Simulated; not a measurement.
# Si4Nd2Co4, PBE: a self-consistent calculation at fixed positions

Program: an electronic-structure code (development build), plane waves with its own PAW datasets. The cell is strained, with displaced atoms. It was generated, and needn't be a real material.

## Input

Lengths are in Å, energies in eV and positions fractional. Keys for the starting density, mixing and convergence are left out.

```yaml
crystal:
  lattice:
    - [-2.059476, 1.991643, 4.935979]
    - [4.016076, -0.068615, -0.01369]
    - [-0.13723, 7.902777, -0.029344]
  atoms:
    - { symbol: Si, position: [0.751742, 0.382909, 0.313507] }
    - { symbol: Si, position: [0.776882, 0.425621, 0.79881] }
    - { symbol: Si, position: [0.217766, 0.636701, 0.193947] }
    - { symbol: Si, position: [0.211457, 0.619028, 0.70574] }
    - { symbol: Nd, position: [0.969844, 0.9916, 0.000919] }
    - { symbol: Nd, position: [0.969032, 0.996011, 0.502166] }
    - { symbol: Co, position: [0.504062, 0.220067, 0.647786] }
    - { symbol: Co, position: [0.542727, 0.222954, 0.099879] }
    - { symbol: Co, position: [0.464614, 0.714099, 0.889796] }
    - { symbol: Co, position: [0.4912, 0.72995, 0.358327] }
kpoints:
  mp_grid: { grid: [4, 5, 3], shift: [0.5, 0.0, 0.0] }
magnetization:
  spin_polarized: false
scf:
  occupations: { method: fermi_dirac }
  lower_state_search: "off"
hamiltonian:
  pseudopotentials: { kind: paw }
  xc: pbe
basis:
  ecutwfc: 420
```

## Result

- Free energy: -37712.4186 eV per cell, -3771.2419 eV per atom (its zero depends on the PAW datasets)
- Energy extrapolated to zero smearing: -37711.8553 eV per cell
- Valence electrons: 112
- k-points at the start of the run: 30
- Spin: not polarised

Electrons near each atom are the smooth valence density's integral over a sphere (radii in Å: Si 1.40, Nd 1.40, Co 1.39). The spheres may overlap, only waves up to 11 Å⁻¹ are summed, and the values aren't ionic charges.

| Atom | Electrons |
|---|---|
| Si 1 | 3.74 |
| Si 2 | 4.05 |
| Si 3 | 3.74 |
| Si 4 | 3.79 |
| Nd 5 | 11.66 |
| Nd 6 | 11.59 |
| Co 7 | 16.85 |
| Co 8 | 16.89 |
| Co 9 | 16.88 |
| Co 10 | 16.77 |

Long-wave Fourier components of the smooth valence density, as its integral over the cell times exp(-iG·r), in electrons:

| h k l | d, Å | Re | Im |
|---|---|---|---|
| 0 0 1 | 7.353 | 5.62 | 1.49 |
| 1 0 1 | 5.038 | -0.95 | -0.13 |
| 1 0 0 | 4.936 | -37.7 | 4.26 |
| 1 -1 0 | 3.728 | 3.20 | 3.21 |
| 0 1 0 | 3.709 | 11.2 | 1.20 |
| 0 0 2 | 3.677 | 11.0 | 0.62 |
| 1 0 2 | 3.657 | 18.7 | 2.48 |
| 1 -1 1 | 3.572 | 1.88 | 0.30 |
| 1 0 -1 | 3.543 | -7.21 | 1.27 |
| 0 1 1 | 3.469 | 3.70 | -0.90 |
| 0 1 -1 | 3.174 | -5.40 | -0.40 |
| 1 -1 -1 | 3.123 | -8.36 | -0.68 |
| 1 -1 2 | 2.865 | -31.5 | 10.2 |
| 0 1 2 | 2.768 | -31.3 | -9.22 |

This state isn't known to be the ground state.
